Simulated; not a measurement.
# ThN, r2SCAN: a self-consistent calculation at fixed positions

Program: an electronic-structure code (development build), plane waves with its own PAW datasets. The cell is a known structure type with other elements put in, at an estimated volume. It was generated, and needn't be a real material.

## Input

Lengths are in Å, energies in eV and positions fractional. Keys for the starting density, mixing and convergence are left out.

```yaml
crystal:
  lattice:
    - [0.0, 2.540035, 2.540035]
    - [2.540035, 0.0, 2.540035]
    - [2.540035, 2.540035, 0.0]
  atoms:
    - { symbol: Th, position: [0.0, 0.0, 0.0] }
    - { symbol: "N", position: [0.5, 0.5, 0.5] }
kpoints:
  mp_grid: { grid: [6, 6, 6], shift: [0.0, 0.0, 0.0] }
magnetization:
  spin_polarized: false
scf:
  occupations: { method: fermi_dirac }
  lower_state_search: "off"
hamiltonian:
  pseudopotentials: { kind: paw }
  xc: r2scan
basis:
  ecutwfc: 500
```

## Result

- Free energy: -13632.8290 eV per cell, -6816.4145 eV per atom (its zero depends on the PAW datasets)
- Energy extrapolated to zero smearing: -13632.8222 eV per cell
- Valence electrons: 17
- k-points at the start of the run: 16
- Spin: not polarised

Electrons near each atom are the smooth valence density's integral over a sphere (radii in Å: Th 1.40, N 1.02). The spheres may overlap, only waves up to 11 Å⁻¹ are summed, and the values aren't ionic charges.

| Atom | Electrons |
|---|---|
| Th 1 | 8.72 |
| N 2 | 4.94 |

Long-wave Fourier components of the smooth valence density, as its integral over the cell times exp(-iG·r), in electrons:

| h k l | d, Å | Re | Im |
|---|---|---|---|
| 0 0 1 | 2.933 | 0.23 | 0.00 |
| 0 1 0 | 2.933 | 0.23 | 0.00 |
| 1 0 0 | 2.933 | 0.23 | 0.00 |
| 1 1 1 | 2.933 | 0.23 | 0.00 |
| 0 1 1 | 2.540 | 5.58 | 0.00 |
| 1 0 1 | 2.540 | 5.58 | 0.00 |
| 1 1 0 | 2.540 | 5.58 | 0.00 |
| 1 2 1 | 1.796 | 2.11 | 0.00 |
| 2 1 1 | 1.796 | 2.11 | 0.00 |
| 0 1 -1 | 1.796 | 2.11 | 0.00 |
| 1 0 -1 | 1.796 | 2.11 | 0.00 |
| 1 1 2 | 1.796 | 2.11 | 0.00 |
| 1 -1 0 | 1.796 | 2.11 | 0.00 |
| 0 1 2 | 1.532 | -1.18 | 0.00 |

This state isn't known to be the ground state.
